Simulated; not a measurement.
# CePb, PBE: a self-consistent calculation at fixed positions

Program: an electronic-structure code (development build), plane waves with its own PAW datasets. The cell is a known structure type with other elements put in, then strained and with its atoms displaced. It was generated, and needn't be a real material.

## Input

Lengths are in Å, energies in eV and positions fractional. Keys for the starting density, mixing and convergence are left out.

```yaml
crystal:
  lattice:
    - [-0.001123, 3.235126, 3.231768]
    - [3.22785, -0.000451, 3.231096]
    - [3.227972, 3.234576, -0.000573]
  atoms:
    - { symbol: Ce, position: [0.045782, 0.960851, 0.025141] }
    - { symbol: Pb, position: [0.523965, 0.446465, 0.530705] }
kpoints:
  mp_grid: { grid: [5, 5, 5], shift: [0.5, 0.5, 0.0] }
magnetization:
  spin_polarized: false
scf:
  occupations: { method: fermi_dirac }
  lower_state_search: "off"
hamiltonian:
  pseudopotentials: { kind: paw }
  xc: pbe
basis:
  ecutwfc: 420
```

## Result

- Free energy: -18482.6321 eV per cell, -9241.3161 eV per atom (its zero depends on the PAW datasets)
- Energy extrapolated to zero smearing: -18482.5396 eV per cell
- Valence electrons: 26
- k-points at the start of the run: 63
- Spin: not polarised

Electrons near each atom are the smooth valence density's integral over a sphere (radii in Å: Ce 1.40, Pb 1.40). The spheres may overlap, only waves up to 11 Å⁻¹ are summed, and the values aren't ionic charges.

| Atom | Electrons |
|---|---|
| Ce 1 | 9.28 |
| Pb 2 | 12.22 |

Long-wave Fourier components of the smooth valence density, as its integral over the cell times exp(-iG·r), in electrons:

| h k l | d, Å | Re | Im |
|---|---|---|---|
| 1 0 0 | 3.733 | -3.15 | -0.39 |
| 0 0 1 | 3.732 | -2.90 | 0.79 |
| 0 1 0 | 3.732 | -2.67 | -1.53 |
| 1 1 1 | 3.731 | -3.12 | -1.17 |
| 1 0 1 | 3.235 | 12.2 | -4.90 |
| 1 1 0 | 3.232 | 13.0 | 1.29 |
| 0 1 1 | 3.228 | 13.0 | 1.60 |
| 2 1 1 | 2.286 | 7.40 | -2.01 |
| 0 1 -1 | 2.286 | 6.84 | 3.63 |
| 1 -1 0 | 2.286 | 6.80 | -3.73 |
| 1 1 2 | 2.285 | 7.49 | -1.93 |
| 1 0 -1 | 2.284 | 7.72 | -0.11 |
| 1 2 1 | 2.284 | 7.46 | 1.80 |
| 2 0 1 | 1.950 | -2.49 | 0.95 |

This state isn't known to be the ground state.
